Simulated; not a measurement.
# MgCoF5, BLYP with spin-orbit coupling: a self-consistent calculation at fixed positions

Program: an electronic-structure code (development build), plane waves with its own PAW datasets. The cell is a known structure type with other elements put in, at an estimated volume. It was generated, and needn't be a real material.

## Input

Lengths are in Å, energies in eV and positions fractional. Keys for the starting density, mixing and convergence are left out.

```yaml
crystal:
  lattice:
    - [0.0, 0.0, 3.433166]
    - [3.521345, -2.966593, 1.716583]
    - [3.521345, 2.966593, -1.716583]
  atoms:
    - { symbol: Mg, position: [0.0, 0.0, 0.0] }
    - { symbol: Co, position: [0.0, 0.5, 0.5], spin: 3, spin_axis: [0.7166, 0.6037, -0.34933] }
    - { symbol: F, position: [0.0, 0.74, 0.74] }
    - { symbol: F, position: [0.0, 0.26, 0.26] }
    - { symbol: F, position: [0.5, 0.5, 0.5] }
    - { symbol: F, position: [0.71, 0.79, 0.21] }
    - { symbol: F, position: [0.29, 0.21, 0.79] }
kpoints:
  mp_grid: { grid: [6, 4, 4], shift: [0.0, 0.5, 0.5] }
magnetization:
  noncollinear: true
  spin_orbit: true
scf:
  occupations: { method: fermi_dirac }
hamiltonian:
  pseudopotentials: { kind: paw_fr }
  xc: blyp
basis:
  ecutwfc: 420
```

## Result

- Free energy: -11117.8038 eV per cell, -1588.2577 eV per atom (its zero depends on the PAW datasets)
- Energy extrapolated to zero smearing: -11117.7931 eV per cell
- Valence electrons: 62
- k-points at the start of the run: 48
- Spin: spinor wavefunctions, with every site's spin moment under 0.01 μB

Electrons near each atom are the smooth valence density's integral over a sphere (radii in Å: Mg 1.40, Co 1.39, F 0.96). The spheres may overlap, only waves up to 11 Å⁻¹ are summed, and the values aren't ionic charges.

| Atom | Electrons |
|---|---|
| Mg 1 | 9.89 |
| Co 2 | 20.50 |
| F 3 | 6.87 |
| F 4 | 6.87 |
| F 5 | 6.91 |
| F 6 | 6.83 |
| F 7 | 6.83 |

Long-wave Fourier components of the smooth valence density, as its integral over the cell times exp(-iG·r), in electrons:

| h k l | d, Å | Re | Im |
|---|---|---|---|
| 0 0 1 | 4.538 | -10.2 | 0.00 |
| 0 1 0 | 4.538 | -10.2 | 0.00 |
| 0 1 1 | 3.521 | 26.5 | 0.00 |
| 1 0 -1 | 3.086 | -11.7 | 0.00 |
| 1 1 0 | 3.086 | -11.7 | 0.00 |
| 1 0 0 | 2.972 | 22.1 | 0.00 |
| 1 1 -1 | 2.972 | 22.1 | 0.00 |
| 0 1 -1 | 2.967 | 26.2 | 0.00 |
| 1 0 -2 | 2.271 | 0.93 | 0.00 |
| 1 1 1 | 2.271 | 0.93 | 0.00 |
| 1 2 0 | 2.271 | 0.93 | 0.00 |
| 1 -1 -1 | 2.271 | 0.93 | 0.00 |
| 0 0 2 | 2.269 | 4.30 | 0.00 |
| 0 2 0 | 2.269 | 4.30 | 0.00 |

This state isn't known to be the ground state.
